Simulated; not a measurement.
# Na4I4, r2SCAN: a self-consistent calculation at fixed positions

Program: an electronic-structure code (development build), plane waves with its own PAW datasets. The cell is a known structure type with other elements put in, at an estimated volume, with no exact symmetry. It was generated, and needn't be a real material.

## Input

Lengths are in Å, energies in eV and positions fractional. Keys for the starting density, mixing and convergence are left out.

```yaml
crystal:
  lattice:
    - [4.43558932, 0.00390785, 0.00042242]
    - [0.00666149, 7.56536432, 7.635e-05]
    - [-0.00159447, -2.59327433, 7.22934886]
  atoms:
    - { symbol: Na, position: [0.037208, 0.765599, 0.250235] }
    - { symbol: Na, position: [0.526676, 0.78097, 0.754327] }
    - { symbol: Na, position: [0.013676, 0.235377, 0.748413] }
    - { symbol: Na, position: [0.525567, 0.24572, 0.255518] }
    - { symbol: I, position: [0.535847, 0.492295, 0.989053] }
    - { symbol: I, position: [0.028468, 0.493765, 0.490132] }
    - { symbol: I, position: [0.01705, 0.999908, 0.02123] }
    - { symbol: I, position: [0.535336, 0.011806, 0.513421] }
kpoints:
  mp_grid: { grid: [4, 3, 3], shift: [0.5, 0.0, 0.5] }
magnetization:
  spin_polarized: false
scf:
  occupations: { method: fermi_dirac }
  lower_state_search: "off"
hamiltonian:
  pseudopotentials: { kind: paw }
  xc: r2scan
basis:
  ecutwfc: 500
```

## Result

- Free energy: -36078.0497 eV per cell, -4509.7562 eV per atom (its zero depends on the PAW datasets)
- Energy extrapolated to zero smearing: -36078.0497 eV per cell
- Valence electrons: 104
- k-points at the start of the run: 18
- Spin: not polarised

Electrons near each atom are the smooth valence density's integral over a sphere (radii in Å: Na 1.40, I 1.40). The spheres may overlap, only waves up to 11 Å⁻¹ are summed, and the values aren't ionic charges.

| Atom | Electrons |
|---|---|
| Na 1 | 8.24 |
| Na 2 | 8.23 |
| Na 3 | 8.26 |
| Na 4 | 8.26 |
| I 5 | 15.17 |
| I 6 | 15.17 |
| I 7 | 15.20 |
| I 8 | 15.20 |

Long-wave Fourier components of the smooth valence density, as its integral over the cell times exp(-iG·r), in electrons:

| h k l | d, Å | Re | Im |
|---|---|---|---|
| 0 0 1 | 7.229 | -0.24 | -0.65 |
| 0 1 0 | 7.121 | 3.28 | -2.65 |
| 0 1 -1 | 6.233 | -0.20 | 1.07 |
| 1 0 0 | 4.436 | 0.34 | 2.17 |
| 0 1 1 | 4.386 | 0.18 | 1.86 |
| 1 0 1 | 3.781 | -1.80 | -3.05 |
| 1 0 -1 | 3.780 | 1.83 | 4.87 |
| 0 1 -2 | 3.779 | -3.29 | 6.51 |
| 1 1 0 | 3.768 | 1.18 | 1.81 |
| 1 -1 0 | 3.762 | -1.34 | -0.10 |
| 0 2 -1 | 3.732 | 0.46 | 2.10 |
| 1 1 -1 | 3.616 | 18.5 | -1.98 |
| 0 0 2 | 3.615 | 17.8 | -1.25 |
| 1 -1 1 | 3.612 | 17.8 | -6.00 |

This state isn't known to be the ground state.
